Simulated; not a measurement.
# PB, a composed functional: a self-consistent calculation at fixed positions

Program: an electronic-structure code (development build), plane waves with its own PAW datasets. The cell matches entry 1541726 of the Crystallography Open Database, at 1.049 times its volume per atom.

## Input

Lengths are in Å, energies in eV and positions fractional. Keys for the starting density, mixing and convergence are left out.

```yaml
crystal:
  lattice:
    - [0.0, 2.31175581, 2.31175581]
    - [2.31175581, 0.0, 2.31175581]
    - [2.31175581, 2.31175581, 0.0]
  atoms:
    - { symbol: P, position: [0.25, 0.25, 0.25] }
    - { symbol: B, position: [0.0, 0.0, 0.0] }
kpoints:
  mp_grid: { grid: [7, 7, 7], shift: [0.0, 0.0, 0.0] }
magnetization:
  spin_polarized: false
scf:
  occupations: { method: fermi_dirac, width: 0.0725 }
  lower_state_search: "off"
hamiltonian:
  pseudopotentials: { kind: paw }
  xc: { exchange: rpw86, correlation: lda }
basis:
  ecutwfc: 420
```

## Result

- Free energy: -947.4890 eV per cell, -473.7445 eV per atom (its zero depends on the PAW datasets)
- Energy extrapolated to zero smearing: -947.4890 eV per cell
- Valence electrons: 8
- k-points at the start of the run: 20
- Spin: not polarised

Electrons near each atom are the smooth valence density's integral over a sphere (radii in Å: P 1.39, B 1.15). The spheres may overlap, only waves up to 11 Å⁻¹ are summed, and the values aren't ionic charges.

| Atom | Electrons |
|---|---|
| P 1 | 5.12 |
| B 2 | 3.21 |

Long-wave Fourier components of the smooth valence density, as its integral over the cell times exp(-iG·r), in electrons:

| h k l | d, Å | Re | Im |
|---|---|---|---|
| 0 1 0 | 2.669 | 1.27 | -1.40 |
| 1 0 0 | 2.669 | 1.27 | -1.40 |
| 1 1 1 | 2.669 | 1.27 | 1.40 |
| 0 0 1 | 2.669 | 1.27 | -1.40 |
| 0 1 -1 | 1.635 | 0.09 | 0.00 |
| 1 0 -1 | 1.635 | 0.09 | 0.00 |
| 1 1 2 | 1.635 | 0.09 | 0.00 |
| 1 2 1 | 1.635 | 0.09 | 0.00 |
| 1 -1 0 | 1.635 | 0.09 | 0.00 |
| 2 1 1 | 1.635 | 0.09 | 0.00 |
| 0 2 1 | 1.394 | -0.09 | -0.28 |
| 1 1 -1 | 1.394 | -0.09 | 0.28 |
| 1 2 0 | 1.394 | -0.09 | -0.28 |
| 1 2 2 | 1.394 | -0.09 | 0.28 |

This state isn't known to be the ground state.
